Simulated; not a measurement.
# P2K4Be, Hartree-Fock: a self-consistent calculation at fixed positions

Program: an electronic-structure code (development build), plane waves with its own PAW datasets. The cell is strained, with displaced atoms. It was generated, and needn't be a real material.

## Input

Lengths are in Å, energies in eV and positions fractional. Keys for the starting density, mixing and convergence are left out.

```yaml
crystal:
  lattice:
    - [5.516343, -0.006116, 0.185838]
    - [-2.763468, 4.834586, -0.14999]
    - [0.282133, -3.31981, 8.292806]
  atoms:
    - { symbol: P, position: [0.085435, 0.1776, 0.246085] }
    - { symbol: P, position: [0.936537, 0.841055, 0.757514] }
    - { symbol: K, position: [0.386637, 0.744147, 0.122639] }
    - { symbol: K, position: [0.623685, 0.246679, 0.868676] }
    - { symbol: K, position: [0.214542, 0.412097, 0.614232] }
    - { symbol: K, position: [0.798635, 0.593011, 0.381079] }
    - { symbol: Be, position: [0.994209, 0.992976, 0.991788] }
kpoints:
  mp_grid: { grid: [3, 3, 1], shift: [0, 0, 0] }
magnetization:
  spin_polarized: false
scf:
  occupations: { method: fermi_dirac }
hamiltonian:
  pseudopotentials: { kind: paw }
  xc: hf
basis:
  ecutwfc: 420
```

## Result

The hybrid ran on the mesh above. Its free energy and density were then corrected to a 4×4×3 mesh, by adding the change that a PBE run showed between the two meshes.

- Free energy: -7665.6778 eV per cell, -1095.0968 eV per atom (its zero depends on the PAW datasets)
- Valence electrons: 48
- k-points at the start of the run: 5
- Spin: not polarised

Electrons near each atom are the smooth valence density's integral over a sphere (radii in Å: P 1.39, K 1.40, Be 1.31). The spheres may overlap, only waves up to 11 Å⁻¹ are summed, and the values aren't ionic charges.

| Atom | Electrons |
|---|---|
| P 1 | 4.48 |
| P 2 | 4.58 |
| K 3 | 7.83 |
| K 4 | 7.84 |
| K 5 | 7.84 |
| K 6 | 7.84 |
| Be 7 | 2.12 |

Long-wave Fourier components of the smooth valence density, as its integral over the cell times exp(-iG·r), in electrons:

| h k l | d, Å | Re | Im |
|---|---|---|---|
| 0 0 1 | 8.239 | 1.25 | 0.17 |
| 0 1 -1 | 4.762 | 1.67 | -0.45 |
| 1 0 0 | 4.737 | 1.41 | -0.24 |
| 1 -1 0 | 4.639 | 2.27 | 0.37 |
| 1 -1 1 | 4.573 | -5.36 | 0.06 |
| 0 1 0 | 4.463 | -6.69 | 0.03 |
| 1 0 -1 | 4.391 | -6.96 | 0.40 |
| 0 0 2 | 4.120 | -4.75 | 0.31 |
| 1 0 1 | 3.870 | -8.27 | 0.18 |
| 0 1 -2 | 3.850 | -8.36 | 0.08 |
| 1 -1 -1 | 3.662 | -8.89 | 0.77 |
| 1 -1 2 | 3.566 | 16.7 | 0.21 |
| 0 1 1 | 3.415 | 15.7 | 0.78 |
| 1 0 -2 | 3.360 | 15.4 | -1.35 |

This state isn't known to be the ground state.
